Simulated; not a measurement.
# U2Sc2S6, PBE: a self-consistent calculation at fixed positions

Program: an electronic-structure code (development build), plane waves with its own PAW datasets. The cell matches entry 4342135 of the Crystallography Open Database, at 1.034 times its volume per atom.

## Input

Lengths are in Å, energies in eV and positions fractional. Keys for the starting density, mixing and convergence are left out.

```yaml
crystal:
  lattice:
    - [3.792074, 0.0, 0.0]
    - [1.896037, -6.122936, 0.0]
    - [0.0, 0.0, -9.282998]
  atoms:
    - { symbol: U, position: [0.7484, 0.5032, 0.75] }
    - { symbol: U, position: [0.2516, 0.4968, 0.25] }
    - { symbol: Sc, position: [0.0, 0.0, 0.0] }
    - { symbol: Sc, position: [0.0, 0.0, 0.5] }
    - { symbol: S, position: [0.35889, 0.28222, 0.9397] }
    - { symbol: S, position: [0.64111, 0.71778, 0.4397] }
    - { symbol: S, position: [0.64111, 0.71778, 0.0603] }
    - { symbol: S, position: [0.35889, 0.28222, 0.5603] }
    - { symbol: S, position: [0.08026, 0.83948, 0.75] }
    - { symbol: S, position: [0.91974, 0.16052, 0.25] }
kpoints:
  mp_grid: { grid: [5, 3, 2], shift: [0.5, 0.0, 0.0] }
magnetization:
  spin_polarized: false
scf:
  occupations: { method: fermi_dirac }
  lower_state_search: "off"
hamiltonian:
  pseudopotentials: { kind: paw }
  xc: pbe
basis:
  ecutwfc: 420
```

## Result

- Free energy: -37880.8935 eV per cell, -3788.0893 eV per atom (its zero depends on the PAW datasets)
- Energy extrapolated to zero smearing: -37880.4901 eV per cell
- Valence electrons: 86
- k-points at the start of the run: 16
- Spin: not polarised

Electrons near each atom are the smooth valence density's integral over a sphere (radii in Å: U 1.40, Sc 1.40, S 1.32). The spheres may overlap, only waves up to 11 Å⁻¹ are summed, and the values aren't ionic charges.

| Atom | Electrons |
|---|---|
| U 1 | 10.78 |
| U 2 | 10.78 |
| Sc 3 | 9.60 |
| Sc 4 | 9.60 |
| S 5 | 5.38 |
| S 6 | 5.38 |
| S 7 | 5.38 |
| S 8 | 5.38 |
| S 9 | 5.46 |
| S 10 | 5.46 |

Long-wave Fourier components of the smooth valence density, as the integral over the cell of the density times exp(-iG·r), in electrons:

| h k l | d, Å | Re | Im |
|---|---|---|---|
| 0 1 0 | 6.123 | -1.72 | 0.00 |
| 0 1 1 | 5.111 | -1.51 | 0.00 |
| 0 1 -1 | 5.111 | 1.51 | 0.00 |
| 0 0 2 | 4.641 | 2.33 | 0.00 |
| 0 1 2 | 3.699 | 23.4 | 0.00 |
| 0 1 -2 | 3.699 | 23.4 | 0.00 |
| 1 0 0 | 3.622 | 11.6 | 0.00 |
| 1 1 0 | 3.622 | 11.6 | 0.00 |
| 1 0 1 | 3.375 | -6.15 | 0.00 |
| 1 0 -1 | 3.375 | 6.15 | 0.00 |
| 1 1 1 | 3.375 | 6.15 | 0.00 |
| 1 1 -1 | 3.375 | -6.15 | 0.00 |
| 0 2 0 | 3.062 | 11.7 | 0.00 |
| 0 2 1 | 2.907 | -5.58 | 0.00 |

This state isn't known to be the ground state.
